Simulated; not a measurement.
# Mo2Cl6, PBE: a self-consistent calculation at fixed positions

Program: an electronic-structure code (development build), plane waves with its own PAW datasets. The cell matches entry 5910110 of the Crystallography Open Database, at 1.020 times its volume per atom.

## Input

Lengths are in Å, energies in eV and positions fractional. Keys for the starting density, mixing and convergence are left out.

```yaml
crystal:
  lattice:
    - [3.065901, 4.904334, 0.0]
    - [3.065901, -4.904334, 0.0]
    - [4.15805, 0.0, -6.027445]
  atoms:
    - { symbol: Mo, position: [0.1417, 0.8583, 0.0] }
    - { symbol: Mo, position: [0.8583, 0.1417, 0.0] }
    - { symbol: Cl, position: [0.672, 0.332, 0.777] }
    - { symbol: Cl, position: [0.668, 0.328, 0.223] }
    - { symbol: Cl, position: [0.328, 0.668, 0.223] }
    - { symbol: Cl, position: [0.332, 0.672, 0.777] }
    - { symbol: Cl, position: [0.008, 0.008, 0.726] }
    - { symbol: Cl, position: [0.992, 0.992, 0.274] }
kpoints:
  mp_grid: { grid: [4, 4, 3], shift: [0.5, 0.5, 0.5] }
magnetization:
  spin_polarized: false
scf:
  occupations: { method: cold, width: 0.1784 }
  lower_state_search: "off"
hamiltonian:
  pseudopotentials: { kind: paw }
  xc: pbe
basis:
  ecutwfc: 420
```

## Result

- Free energy: -16395.2980 eV per cell, -2049.4123 eV per atom (its zero depends on the PAW datasets)
- Energy extrapolated to zero smearing: -16395.3039 eV per cell
- Valence electrons: 70
- k-points at the start of the run: 16
- Spin: not polarised

Electrons near each atom are the smooth valence density's integral over a sphere (radii in Å: Mo 1.40, Cl 1.28). The spheres may overlap, only waves up to 11 Å⁻¹ are summed, and the values aren't ionic charges.

| Atom | Electrons |
|---|---|
| Mo 1 | 12.52 |
| Mo 2 | 12.52 |
| Cl 3 | 6.23 |
| Cl 4 | 6.23 |
| Cl 5 | 6.23 |
| Cl 6 | 6.23 |
| Cl 7 | 6.25 |
| Cl 8 | 6.25 |

Long-wave Fourier components of the smooth valence density, as its integral over the cell times exp(-iG·r), in electrons:

| h k l | d, Å | Re | Im |
|---|---|---|---|
| 0 0 1 | 6.027 | 25.7 | 0.00 |
| 0 1 1 | 5.010 | 10.8 | 0.00 |
| 1 0 1 | 5.010 | 10.8 | 0.00 |
| 1 -1 0 | 4.904 | -5.23 | 0.00 |
| 0 1 0 | 4.488 | 13.3 | 0.00 |
| 1 0 0 | 4.488 | 13.3 | 0.00 |
| 1 -1 1 | 3.804 | -6.65 | 0.00 |
| 1 -1 -1 | 3.804 | -6.65 | 0.00 |
| 0 1 2 | 3.428 | 10.3 | 0.00 |
| 1 0 2 | 3.428 | 10.3 | 0.00 |
| 1 1 1 | 3.017 | 17.8 | 0.00 |
| 0 0 2 | 3.014 | -4.41 | 0.00 |
| 0 1 -1 | 2.955 | 7.13 | 0.00 |
| 1 0 -1 | 2.955 | 7.13 | 0.00 |

This state isn't known to be the ground state.
